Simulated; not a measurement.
# Cs4P2As4, r2SCAN: a self-consistent calculation at fixed positions

Program: an electronic-structure code (development build), plane waves with its own PAW datasets. The cell is a known structure type with other elements put in, then strained and with its atoms displaced. It was generated, and needn't be a real material.

## Input

Lengths are in Å, energies in eV and positions fractional. Keys for the starting density, mixing and convergence are left out.

```yaml
crystal:
  lattice:
    - [0.043428, -0.02646, 6.92426]
    - [7.085794, -3.704721, 3.520045]
    - [7.053918, 3.726378, -3.432626]
  atoms:
    - { symbol: Cs, position: [0.381749, 0.018144, 0.719928] }
    - { symbol: Cs, position: [0.630357, 0.013176, 0.266884] }
    - { symbol: Cs, position: [0.221478, 0.645058, 0.047331] }
    - { symbol: Cs, position: [0.91422, 0.24666, 0.967348] }
    - { symbol: P, position: [0.278284, 0.514796, 0.506294] }
    - { symbol: P, position: [0.790238, 0.472524, 0.505149] }
    - { symbol: As, position: [0.302427, 0.816841, 0.435521] }
    - { symbol: As, position: [0.5899, 0.279812, 0.51766] }
    - { symbol: As, position: [0.127053, 0.43057, 0.72234] }
    - { symbol: As, position: [0.866239, 0.562475, 0.255851] }
kpoints:
  mp_grid: { grid: [4, 3, 3], shift: [0.0, 0.5, 0.0] }
magnetization:
  spin_polarized: false
scf:
  occupations: { method: fermi_dirac }
  lower_state_search: "off"
hamiltonian:
  pseudopotentials: { kind: paw }
  xc: r2scan
basis:
  ecutwfc: 500
```

## Result

- Free energy: -43722.3935 eV per cell, -4372.2394 eV per atom (its zero depends on the PAW datasets)
- Energy extrapolated to zero smearing: -43722.3398 eV per cell
- Valence electrons: 106
- k-points at the start of the run: 19
- Spin: not polarised

Electrons near each atom are the smooth valence density's integral over a sphere (radii in Å: Cs 1.40, P 1.39, As 1.40). The spheres may overlap, only waves up to 11 Å⁻¹ are summed, and the values aren't ionic charges.

| Atom | Electrons |
|---|---|
| Cs 1 | 6.72 |
| Cs 2 | 6.70 |
| Cs 3 | 6.70 |
| Cs 4 | 6.71 |
| P 5 | 4.50 |
| P 6 | 4.64 |
| As 7 | 13.87 |
| As 8 | 14.18 |
| As 9 | 14.27 |
| As 10 | 13.99 |

Long-wave Fourier components of the smooth valence density, as its integral over the cell times exp(-iG·r), in electrons:

| h k l | d, Å | Re | Im |
|---|---|---|---|
| 0 1 1 | 7.069 | 23.0 | 0.36 |
| 0 0 1 | 6.568 | -26.1 | -4.52 |
| 0 1 0 | 6.551 | -20.3 | -4.51 |
| 1 1 0 | 6.249 | -6.50 | -0.06 |
| 1 0 -1 | 6.188 | 0.90 | 2.16 |
| 1 1 -1 | 5.077 | -3.25 | 2.35 |
| 1 0 0 | 5.038 | 0.49 | -7.44 |
| 1 2 0 | 4.137 | 25.3 | -3.78 |
| 1 1 1 | 4.125 | -13.1 | -6.17 |
| 1 0 -2 | 4.110 | -17.7 | -3.38 |
| 1 -1 -1 | 4.081 | 26.7 | 11.5 |
| 0 1 2 | 3.982 | -2.86 | 3.78 |
| 0 2 1 | 3.970 | -10.5 | -17.8 |
| 1 2 1 | 3.919 | -15.9 | -1.82 |

This state isn't known to be the ground state.
